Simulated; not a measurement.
# P2ZrO6H2, PBE: a self-consistent calculation at fixed positions

Program: an electronic-structure code (development build), plane waves with its own PAW datasets. The cell is a crystal's, with a point defect. It was generated, and needn't be a real material.

## Input

Lengths are in Å, energies in eV and positions fractional. Keys for the starting density, mixing and convergence are left out.

```yaml
crystal:
  lattice:
    - [5.21738, -0.007242, 0.012132]
    - [-2.614961, 4.561459, 0.00662]
    - [0.012492, 0.015084, 5.409471]
  atoms:
    - { symbol: P, position: [0.310544, 0.649129, 0.300966] }
    - { symbol: P, position: [0.652063, 0.323584, 0.706556] }
    - { symbol: Zr, position: [0.020775, 0.003018, 0.986336] }
    - { symbol: O, position: [0.34335, 0.684701, 0.545807] }
    - { symbol: H, position: [0.671664, 0.342206, 0.445265] }
    - { symbol: O, position: [0.17995, 0.831906, 0.221319] }
    - { symbol: O, position: [0.169675, 0.355919, 0.22244] }
    - { symbol: O, position: [0.635437, 0.82496, 0.203106] }
    - { symbol: H, position: [0.800899, 0.167494, 0.79375] }
    - { symbol: O, position: [0.819071, 0.62707, 0.778975] }
    - { symbol: O, position: [0.35656, 0.183148, 0.775815] }
kpoints:
  mp_grid: { grid: [4, 4, 4], shift: [0.5, 0.5, 0.0] }
magnetization:
  spin_polarized: false
scf:
  occupations: { method: fermi_dirac }
  lower_state_search: "off"
hamiltonian:
  pseudopotentials: { kind: paw }
  xc: pbe
basis:
  ecutwfc: 420
```

## Result

- Free energy: -9134.1318 eV per cell, -830.3756 eV per atom (its zero depends on the PAW datasets)
- Energy extrapolated to zero smearing: -9134.1318 eV per cell
- Valence electrons: 60
- k-points at the start of the run: 32
- Spin: not polarised

Electrons near each atom are the smooth valence density's integral over a sphere (radii in Å: P 1.39, Zr 1.40, O 0.95, H 0.66). The spheres may overlap, only waves up to 11 Å⁻¹ are summed, and the values aren't ionic charges.

| Atom | Electrons |
|---|---|
| P 1 | 11.94 |
| P 2 | 8.85 |
| Zr 3 | 10.61 |
| O 4 | 6.13 |
| H 5 | 0.76 |
| O 6 | 6.02 |
| O 7 | 6.10 |
| O 8 | 5.91 |
| H 9 | 0.79 |
| O 10 | 6.04 |
| O 11 | 6.18 |

Long-wave Fourier components of the smooth valence density, as its integral over the cell times exp(-iG·r), in electrons:

| h k l | d, Å | Re | Im |
|---|---|---|---|
| 0 0 1 | 5.409 | 6.45 | -2.46 |
| 0 1 0 | 4.558 | 3.23 | 7.54 |
| 1 -1 0 | 4.534 | 6.73 | -0.69 |
| 1 0 0 | 4.523 | 2.48 | -9.23 |
| 0 1 1 | 3.495 | 18.1 | -5.07 |
| 1 0 1 | 3.481 | 1.76 | -0.10 |
| 1 -1 1 | 3.477 | 26.4 | -1.67 |
| 0 1 -1 | 3.476 | 2.04 | -0.48 |
| 1 -1 -1 | 3.473 | -4.04 | -6.67 |
| 1 0 -1 | 3.458 | 18.1 | 5.16 |
| 0 0 2 | 2.705 | -12.6 | -3.12 |
| 1 -2 0 | 2.629 | 7.66 | 1.49 |
| 1 1 0 | 2.623 | 0.57 | -1.92 |
| 2 -1 0 | 2.609 | 7.40 | -1.02 |

This state isn't known to be the ground state.
